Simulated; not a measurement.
# Ca2Ni2Ge2H2, r2SCAN: a self-consistent calculation at fixed positions

Program: an electronic-structure code (development build), plane waves with its own PAW datasets. The cell is strained, with displaced atoms. It was generated, and needn't be a real material.

## Input

Lengths are in Å, energies in eV and positions fractional. Keys for the starting density, mixing and convergence are left out.

```yaml
crystal:
  lattice:
    - [3.956185, 0.023996, -0.04328]
    - [0.023996, 4.104209, 0.05838]
    - [-0.08397, 0.113266, 7.515029]
  atoms:
    - { symbol: Ca, position: [0.277293, 0.193796, 0.169669] }
    - { symbol: Ca, position: [0.748781, 0.749143, 0.848432] }
    - { symbol: Ni, position: [0.742264, 0.234347, 0.503671] }
    - { symbol: Ni, position: [0.235196, 0.763113, 0.504102] }
    - { symbol: Ge, position: [0.247549, 0.228432, 0.678775] }
    - { symbol: Ge, position: [0.726711, 0.715093, 0.35507] }
    - { symbol: H, position: [0.789923, 0.195751, 0.019567] }
    - { symbol: H, position: [0.249322, 0.732781, 0.979835] }
kpoints:
  mp_grid: { grid: [5, 5, 3], shift: [0.5, 0.5, 0.0] }
magnetization:
  spin_polarized: false
scf:
  occupations: { method: gaussian, width: 0.2864 }
  lower_state_search: "off"
hamiltonian:
  pseudopotentials: { kind: paw }
  xc: r2scan
basis:
  ecutwfc: 500
```

## Result

- Free energy: -23975.7336 eV per cell, -2996.9667 eV per atom (its zero depends on the PAW datasets)
- Energy extrapolated to zero smearing: -23975.6712 eV per cell
- Valence electrons: 86
- k-points at the start of the run: 38
- Spin: not polarised

Electrons near each atom are the smooth valence density's integral over a sphere (radii in Å: Ca 1.40, Ni 1.38, Ge 1.40, H 0.66). The spheres may overlap, only waves up to 11 Å⁻¹ are summed, and the values aren't ionic charges.

| Atom | Electrons |
|---|---|
| Ca 1 | 8.45 |
| Ca 2 | 8.49 |
| Ni 3 | 17.84 |
| Ni 4 | 17.86 |
| Ge 5 | 13.11 |
| Ge 6 | 13.31 |
| H 7 | 0.66 |
| H 8 | 0.67 |

Long-wave Fourier components of the smooth valence density, as its integral over the cell times exp(-iG·r), in electrons:

| h k l | d, Å | Re | Im |
|---|---|---|---|
| 0 0 1 | 7.511 | -36.6 | 1.77 |
| 0 1 0 | 4.103 | 4.47 | 0.35 |
| 1 0 0 | 3.955 | -1.77 | 0.01 |
| 0 0 2 | 3.756 | 16.4 | 1.29 |
| 0 1 1 | 3.646 | 6.38 | 0.18 |
| 0 1 -1 | 3.557 | -7.55 | -2.13 |
| 1 0 -1 | 3.532 | -7.48 | -3.53 |
| 1 0 1 | 3.468 | 7.26 | 1.00 |
| 1 1 0 | 2.865 | -0.70 | -3.61 |
| 1 -1 0 | 2.830 | 0.85 | -5.63 |
| 0 1 2 | 2.812 | -24.2 | -0.25 |
| 1 0 -2 | 2.754 | 26.4 | 5.31 |
| 0 1 -2 | 2.730 | 26.2 | 9.00 |
| 1 0 2 | 2.693 | -23.0 | 3.68 |

This state isn't known to be the ground state.
